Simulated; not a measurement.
# Be2Li2P2, r2SCAN: a self-consistent calculation at fixed positions

Program: an electronic-structure code (development build), plane waves with its own PAW datasets. The cell is a slab in vacuum. It was generated, and needn't be a real material.

## Input

Lengths are in Å, energies in eV and positions fractional. Keys for the starting density, mixing and convergence are left out.

```yaml
crystal:
  lattice:
    - [3.598666, 0.0, 0.0]
    - [-0.196754, -5.962055, 0.0]
    - [0.0, 0.0, 18.80576131]
  atoms:
    - { symbol: Be, position: [0.925696, 0.038028, 0.54801085] }
    - { symbol: Be, position: [0.475429, 0.005603, 0.45230547] }
    - { symbol: Li, position: [0.418541, 0.700003, 0.54691801] }
    - { symbol: Li, position: [0.983924, 0.354352, 0.45198915] }
    - { symbol: P, position: [0.435763, 0.261099, 0.54782279] }
    - { symbol: P, position: [0.975905, 0.786132, 0.45275093] }
kpoints:
  mp_grid: { grid: [5, 3, 1], shift: [0.5, 0.5, 0.0] }
magnetization:
  spin_polarized: false
scf:
  occupations: { method: fermi_dirac, width: 0.0154 }
  lower_state_search: "off"
hamiltonian:
  pseudopotentials: { kind: paw }
  xc: r2scan
efield:
  axis: 3
  dipole_correction: true
  amplitude: 0.202
basis:
  ecutwfc: 500
```

## Result

- Free energy: -2116.2472 eV per cell, -352.7079 eV per atom (its zero depends on the PAW datasets)
- Energy extrapolated to zero smearing: -2116.2472 eV per cell
- Valence electrons: 20
- k-points at the start of the run: 8
- Spin: not polarised

Electrons near each atom are the smooth valence density's integral over a sphere (radii in Å: Be 1.31, Li 1.40, P 1.39). The spheres may overlap, only waves up to 11 Å⁻¹ are summed, and the values aren't ionic charges.

| Atom | Electrons |
|---|---|
| Be 1 | 1.84 |
| Be 2 | 1.86 |
| Li 3 | 2.68 |
| Li 4 | 2.66 |
| P 5 | 4.52 |
| P 6 | 4.55 |

Long-wave Fourier components of the smooth valence density, as its integral over the cell times exp(-iG·r), in electrons:

| h k l | d, Å | Re | Im |
|---|---|---|---|
| 0 0 1 | 18.806 | -18.7 | -0.03 |
| 0 0 2 | 9.403 | 15.1 | 0.04 |
| 0 0 3 | 6.269 | -10.3 | -0.03 |
| 0 1 0 | 5.962 | 1.12 | -0.08 |
| 0 1 1 | 5.683 | 0.32 | -0.10 |
| 0 1 -1 | 5.683 | -2.32 | 0.23 |
| 0 1 2 | 5.035 | -1.47 | 0.24 |
| 0 1 -2 | 5.035 | 2.88 | -0.27 |
| 0 0 4 | 4.701 | 5.36 | 0.02 |
| 0 1 3 | 4.320 | 1.93 | -0.30 |
| 0 1 -3 | 4.320 | -2.69 | 0.22 |
| 0 0 5 | 3.761 | -1.28 | 0.00 |
| 0 1 4 | 3.692 | -1.60 | 0.25 |
| 0 1 -4 | 3.692 | 1.91 | -0.09 |

This state isn't known to be the ground state.
